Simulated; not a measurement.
# HgCdO2, PBE: a self-consistent calculation at fixed positions

Program: an electronic-structure code (development build), plane waves with its own PAW datasets. The cell is a crystal's, with a point defect. It was generated, and needn't be a real material.

## Input

Lengths are in Å, energies in eV and positions fractional. Keys for the starting density, mixing and convergence are left out.

```yaml
crystal:
  lattice:
    - [3.054939, 1.760243, -0.023758]
    - [3.048046, -1.748397, 0.071904]
    - [0.08524, 0.163056, -5.794357]
  atoms:
    - { symbol: Hg, position: [0.966867, 0.004175, 0.015031] }
    - { symbol: Cd, position: [0.551675, 0.429098, 0.478623] }
    - { symbol: O, position: [0.324969, 0.352562, 0.213393] }
    - { symbol: O, position: [0.640064, 0.723208, 0.811773] }
kpoints:
  mp_grid: { grid: [6, 6, 3], shift: [0.0, 0.0, 0.0] }
magnetization:
  spin_polarized: false
scf:
  occupations: { method: fermi_dirac }
  lower_state_search: "off"
hamiltonian:
  pseudopotentials: { kind: paw }
  xc: pbe
basis:
  ecutwfc: 420
```

## Result

- Free energy: -23198.4784 eV per cell, -5799.6196 eV per atom (its zero depends on the PAW datasets)
- Energy extrapolated to zero smearing: -23198.4702 eV per cell
- Valence electrons: 52
- k-points at the start of the run: 56
- Spin: not polarised

Electrons near each atom are the smooth valence density's integral over a sphere (radii in Å: Hg 1.40, Cd 1.40, O 0.95). The spheres may overlap, only waves up to 11 Å⁻¹ are summed, and the values aren't ionic charges.

| Atom | Electrons |
|---|---|
| Hg 1 | 18.58 |
| Cd 2 | 19.03 |
| O 3 | 5.68 |
| O 4 | 5.50 |

Long-wave Fourier components of the smooth valence density, as its integral over the cell times exp(-iG·r), in electrons:

| h k l | d, Å | Re | Im |
|---|---|---|---|
| 0 0 1 | 5.788 | 3.25 | -4.22 |
| 1 1 0 | 3.051 | 21.0 | 4.54 |
| 1 0 0 | 3.043 | -5.37 | 6.37 |
| 0 1 0 | 3.035 | -3.06 | -5.35 |
| 0 0 2 | 2.894 | 17.4 | 2.30 |
| 1 0 1 | 2.753 | 15.9 | -1.35 |
| 0 1 -1 | 2.739 | 29.7 | 3.63 |
| 1 1 1 | 2.707 | 4.43 | -3.25 |
| 1 1 -1 | 2.692 | -9.39 | 3.66 |
| 0 1 1 | 2.640 | 13.6 | 7.86 |
| 1 0 -1 | 2.639 | 26.7 | -1.14 |
| 1 0 2 | 2.153 | -1.63 | 0.81 |
| 0 1 -2 | 2.143 | 4.11 | -0.74 |
| 1 1 2 | 2.107 | 23.4 | 2.01 |

This state isn't known to be the ground state.
